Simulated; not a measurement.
# NaO2Cu, r2SCAN +U: a self-consistent calculation at fixed positions

Program: an electronic-structure code (development build), plane waves with its own PAW datasets. The cell is a slab in vacuum. It was generated, and needn't be a real material.

## Input

Lengths are in Å, energies in eV and positions fractional. Keys for the starting density, mixing and convergence are left out.

```yaml
crystal:
  lattice:
    - [2.797044, 0.0, 0.0]
    - [1.404905, 3.236544, 0.0]
    - [0.0, 0.0, 20.7723049]
  atoms:
    - { symbol: Na, position: [0.416386, 0.480178, 0.40919869], spin: 0.0 }
    - { symbol: O, position: [0.300894, 0.856987, 0.59080131], spin: 0.0 }
    - { symbol: O, position: [0.173024, 0.102278, 0.47450637], spin: 0.0 }
    - { symbol: Cu, position: [0.630746, 0.985822, 0.52805831], spin: 1.0 }
kpoints:
  mp_grid: { grid: [7, 6, 1], shift: [0.5, 0.5, 0.0] }
magnetization:
  spin_polarized: true
scf:
  occupations: { method: cold, width: 0.0685 }
hamiltonian:
  pseudopotentials: { kind: paw }
  xc: r2scan
  hubbard:
    projectors: all-electron-ortho-atomic
    sites: [{ species: Cu, l: d, u_eff: 6.03 }]
efield:
  axis: 3
  dipole_correction: true
basis:
  ecutwfc: 500
```

## Result

- Free energy: -9251.0298 eV per cell, -2312.7575 eV per atom (its zero depends on the PAW datasets)
- Energy extrapolated to zero smearing: -9251.0298 eV per cell
- Valence electrons: 40
- k-points at the start of the run: 21
- Spin: collinear
- Total spin moment of the cell: about 1.8 μB

Electrons near each atom are the smooth valence density's integral over a sphere (radii in Å: Na 1.40, O 0.95, Cu 1.40). The spheres may overlap, only waves up to 11 Å⁻¹ are summed, and the values aren't ionic charges. The spin moments are the program's own, from other spheres that don't overlap.

| Atom | Electrons | Spin moment, μB |
|---|---|---|
| Na 1 | 8.39 | 0.01 |
| O 2 | 5.41 | 0.87 |
| O 3 | 5.83 | 0.07 |
| Cu 4 | 20.00 | 0.58 |

Eigenvalues of the Hubbard occupation matrices (spin up; spin down):

- Cu 4 3d: 0.94 0.98 0.99 0.99 1.00; 0.46 0.95 0.97 0.99 0.99

Long-wave Fourier components of the smooth valence density, as its integral over the cell times exp(-iG·r), in electrons:

| h k l | d, Å | Re | Im |
|---|---|---|---|
| 0 0 1 | 20.772 | -37.0 | 0.83 |
| 0 0 2 | 10.386 | 29.0 | -2.04 |
| 0 0 3 | 6.924 | -18.6 | 3.71 |
| 0 0 4 | 5.193 | 8.86 | -5.69 |
| 0 0 5 | 4.154 | -2.00 | 7.78 |
| 0 0 6 | 3.462 | -1.00 | -9.75 |
| 0 1 0 | 3.236 | 14.7 | 1.26 |
| 0 1 1 | 3.198 | -18.1 | 6.32 |
| 0 1 -1 | 3.198 | -11.8 | -7.96 |
| 0 1 2 | 3.090 | 20.9 | -12.7 |
| 0 1 -2 | 3.090 | 10.2 | 12.1 |
| 0 0 7 | 2.967 | 0.59 | 11.2 |
| 0 1 3 | 2.932 | -22.1 | 16.3 |
| 0 1 -3 | 2.932 | -9.87 | -13.0 |

This state isn't known to be the ground state.
